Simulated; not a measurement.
# K2As2Cr2, HSE06: a self-consistent calculation at fixed positions

Program: an electronic-structure code (development build), plane waves with its own PAW datasets. The cell is a known structure type with other elements put in, at an estimated volume. It was generated, and needn't be a real material.

## Input

Lengths are in Å, energies in eV and positions fractional. Keys for the starting density, mixing and convergence are left out.

```yaml
crystal:
  lattice:
    - [3.929669, 0.0, 0.0]
    - [-1.964834, 3.403197, 0.0]
    - [0.0, 0.0, 12.301764]
  atoms:
    - { symbol: K, position: [0.3333, 0.6667, 0.0] }
    - { symbol: K, position: [0.6666, 0.3333, 0.5] }
    - { symbol: As, position: [0.3333, 0.6667, 0.6709] }
    - { symbol: As, position: [0.6666, 0.3333, 0.1709] }
    - { symbol: Cr, position: [0.0, 0.0, 0.2742], spin: 3.0 }
    - { symbol: Cr, position: [0.0, 0.0, 0.7742], spin: 3.0 }
kpoints:
  mp_grid: { grid: [3, 3, 1], shift: [0, 0, 0] }
magnetization:
  spin_polarized: true
scf:
  occupations: { method: cold, width: 0.0592 }
hamiltonian:
  pseudopotentials: { kind: paw }
  xc: hse06
basis:
  ecutwfc: 420
```

## Result

The hybrid ran on the mesh above. Its free energy and density were then corrected to a 5×5×2 mesh, by adding the change that a PBE run showed between the two meshes.

- Free energy: -19545.0991 eV per cell, -3257.5165 eV per atom (its zero depends on the PAW datasets)
- Valence electrons: 76
- k-points at the start of the run: 4
- Spin: collinear
- Total spin moment of the cell: about 7.8 μB

Electrons near each atom are the smooth valence density's integral over a sphere (radii in Å: K 1.40, As 1.40, Cr 1.40). The spheres may overlap, only waves up to 11 Å⁻¹ are summed, and the values aren't ionic charges. The spin moments are the program's own, from other spheres that don't overlap.

| Atom | Electrons | Spin moment, μB |
|---|---|---|
| K 1 | 7.89 | 0.01 |
| K 2 | 7.89 | 0.01 |
| As 3 | 14.08 | -0.38 |
| As 4 | 14.08 | -0.38 |
| Cr 5 | 12.96 | 3.71 |
| Cr 6 | 12.96 | 3.71 |

Long-wave Fourier components of the smooth valence density, as its integral over the cell times exp(-iG·r), in electrons:

| h k l | d, Å | Re | Im |
|---|---|---|---|
| 0 0 2 | 6.151 | -23.8 | -15.5 |
| 0 1 0 | 3.403 | 3.61 | 0.00 |
| 1 0 0 | 3.403 | 3.61 | -0.01 |
| 1 -1 0 | 3.403 | 3.61 | -0.01 |
| 0 1 1 | 3.280 | -16.3 | 0.61 |
| 0 1 -1 | 3.280 | 16.3 | 0.61 |
| 1 0 1 | 3.280 | 16.3 | -0.60 |
| 1 0 -1 | 3.280 | -16.3 | -0.61 |
| 1 -1 1 | 3.280 | -16.3 | 0.60 |
| 1 -1 -1 | 3.280 | 16.3 | 0.61 |
| 0 0 4 | 3.075 | 17.7 | 7.77 |
| 0 1 2 | 2.978 | -17.4 | 13.9 |
| 0 1 -2 | 2.978 | -17.4 | -13.9 |
| 1 0 2 | 2.978 | -17.4 | 13.9 |

This state isn't known to be the ground state.
